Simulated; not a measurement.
# Te6Li2O8, PBE: a self-consistent calculation at fixed positions

Program: an electronic-structure code (development build), plane waves with its own PAW datasets. The cell is a known structure type with other elements put in, at an estimated volume. It was generated, and needn't be a real material.

## Input

Lengths are in Å, energies in eV and positions fractional. Keys for the starting density, mixing and convergence are left out.

```yaml
crystal:
  lattice:
    - [7.287807, 0.0, 0.0]
    - [0.0, 6.244274, 0.0]
    - [0.0, 0.0, 5.786626]
  atoms:
    - { symbol: Te, position: [0.2481, 0.3277, 0.986] }
    - { symbol: Te, position: [0.2519, 0.6723, 0.486] }
    - { symbol: Te, position: [0.7519, 0.3277, 0.986] }
    - { symbol: Te, position: [0.7481, 0.6723, 0.486] }
    - { symbol: Te, position: [0.5, 0.8428, 0.9893] }
    - { symbol: Te, position: [0.0, 0.1572, 0.4893] }
    - { symbol: Li, position: [0.0, 0.8243, 0.0] }
    - { symbol: Li, position: [0.5, 0.1757, 0.5] }
    - { symbol: O, position: [0.20777, 0.68676, 0.8961] }
    - { symbol: O, position: [0.29223, 0.31324, 0.3961] }
    - { symbol: O, position: [0.79223, 0.68676, 0.8961] }
    - { symbol: O, position: [0.70777, 0.31324, 0.3961] }
    - { symbol: O, position: [0.0, 0.1052, 0.9004] }
    - { symbol: O, position: [0.5, 0.8948, 0.4004] }
    - { symbol: O, position: [0.5, 0.1814, 0.8172] }
    - { symbol: O, position: [0.0, 0.8186, 0.3172] }
kpoints:
  mp_grid: { grid: [3, 3, 3], shift: [0.5, 0.0, 0.0] }
magnetization:
  spin_polarized: false
scf:
  occupations: { method: cold, width: 0.2934 }
  lower_state_search: "off"
hamiltonian:
  pseudopotentials: { kind: paw }
  xc: pbe
basis:
  ecutwfc: 420
```

## Result

- Free energy: -46812.1709 eV per cell, -2925.7607 eV per atom (its zero depends on the PAW datasets)
- Energy extrapolated to zero smearing: -46812.1643 eV per cell
- Valence electrons: 150
- k-points at the start of the run: 8
- Spin: not polarised

Electrons near each atom are the smooth valence density's integral over a sphere (radii in Å: Te 1.40, Li 1.40, O 0.95). The spheres may overlap, only waves up to 11 Å⁻¹ are summed, and the values aren't ionic charges.

| Atom | Electrons |
|---|---|
| Te 1 | 13.79 |
| Te 2 | 13.79 |
| Te 3 | 13.79 |
| Te 4 | 13.79 |
| Te 5 | 13.80 |
| Te 6 | 13.80 |
| Li 7 | 4.53 |
| Li 8 | 4.53 |
| O 9 | 5.52 |
| O 10 | 5.52 |
| O 11 | 5.52 |
| O 12 | 5.52 |
| O 13 | 5.53 |
| O 14 | 5.53 |
| O 15 | 5.57 |
| O 16 | 5.57 |

Long-wave Fourier components of the smooth valence density, as its integral over the cell times exp(-iG·r), in electrons:

| h k l | d, Å | Re | Im |
|---|---|---|---|
| 0 1 0 | 6.244 | -3.40 | 0.00 |
| 1 1 0 | 4.742 | 0.00 | -8.61 |
| 1 -1 0 | 4.742 | 0.00 | 8.61 |
| 1 0 1 | 4.532 | -10.2 | -1.61 |
| 1 0 -1 | 4.532 | -10.2 | 1.61 |
| 0 1 1 | 4.244 | 2.95 | -11.2 |
| 0 1 -1 | 4.244 | -2.95 | -11.2 |
| 1 1 1 | 3.668 | -7.03 | -1.27 |
| 1 1 -1 | 3.668 | -7.03 | 1.27 |
| 1 -1 1 | 3.668 | -7.03 | -1.27 |
| 1 -1 -1 | 3.668 | -7.03 | 1.27 |
| 2 0 0 | 3.644 | -14.2 | 0.00 |
| 2 1 0 | 3.147 | 47.6 | 0.00 |
| 2 -1 0 | 3.147 | 47.6 | 0.00 |

This state isn't known to be the ground state.
